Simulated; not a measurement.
# F6AgSn, r2SCAN: a self-consistent calculation at fixed positions

Program: an electronic-structure code (development build), plane waves with its own PAW datasets. The cell is a known structure type with other elements put in, at an estimated volume. It was generated, and needn't be a real material.

## Input

Lengths are in Å, energies in eV and positions fractional. Keys for the starting density, mixing and convergence are left out.

```yaml
crystal:
  lattice:
    - [5.34394, 0.0, 0.0]
    - [-2.67197, 4.627991, 0.0]
    - [0.0, -3.085324, 4.799923]
  atoms:
    - { symbol: F, position: [0.421, 0.23, 0.249] }
    - { symbol: F, position: [0.019, 0.44, 0.249] }
    - { symbol: F, position: [0.809, 0.828, 0.249] }
    - { symbol: F, position: [0.579, 0.77, 0.751] }
    - { symbol: F, position: [0.981, 0.56, 0.751] }
    - { symbol: F, position: [0.191, 0.172, 0.751] }
    - { symbol: Ag, position: [0.5, 0.0, 0.5] }
    - { symbol: Sn, position: [0.0, 0.0, 0.0] }
kpoints:
  mp_grid: { grid: [4, 5, 4], shift: [0.0, 0.5, 0.0] }
magnetization:
  spin_polarized: false
scf:
  occupations: { method: cold, width: 0.2693 }
  lower_state_search: "off"
hamiltonian:
  pseudopotentials: { kind: paw }
  xc: r2scan
basis:
  ecutwfc: 500
```

## Result

- Free energy: -18499.5607 eV per cell, -2312.4451 eV per atom (its zero depends on the PAW datasets)
- Energy extrapolated to zero smearing: -18499.5336 eV per cell
- Valence electrons: 75
- k-points at the start of the run: 42
- Spin: not polarised

Electrons near each atom are the smooth valence density's integral over a sphere (radii in Å: F 0.96, Ag 1.40, Sn 1.40). The spheres may overlap, only waves up to 11 Å⁻¹ are summed, and the values aren't ionic charges.

| Atom | Electrons |
|---|---|
| F 1 | 6.67 |
| F 2 | 6.67 |
| F 3 | 6.67 |
| F 4 | 6.67 |
| F 5 | 6.67 |
| F 6 | 6.67 |
| Ag 7 | 17.48 |
| Sn 8 | 12.40 |

Long-wave Fourier components of the smooth valence density, as its integral over the cell times exp(-iG·r), in electrons:

| h k l | d, Å | Re | Im |
|---|---|---|---|
| 0 0 1 | 4.800 | -4.91 | 0.00 |
| 0 1 -1 | 4.406 | 0.92 | 0.00 |
| 1 0 0 | 4.406 | 0.92 | 0.00 |
| 1 -1 0 | 4.406 | 0.92 | 0.00 |
| 0 1 0 | 3.893 | 19.8 | 0.00 |
| 1 0 -1 | 3.893 | 19.8 | 0.00 |
| 1 -1 1 | 3.893 | 19.8 | 0.00 |
| 0 1 -2 | 2.841 | 23.3 | 0.00 |
| 1 0 1 | 2.841 | 23.3 | 0.00 |
| 1 -1 -1 | 2.841 | 23.3 | 0.00 |
| 2 -1 0 | 2.672 | 5.21 | 0.00 |
| 1 1 -1 | 2.672 | 5.21 | 0.00 |
| 1 -2 1 | 2.672 | 5.21 | 0.00 |
| 1 0 -2 | 2.445 | -8.60 | 0.00 |

This state isn't known to be the ground state.
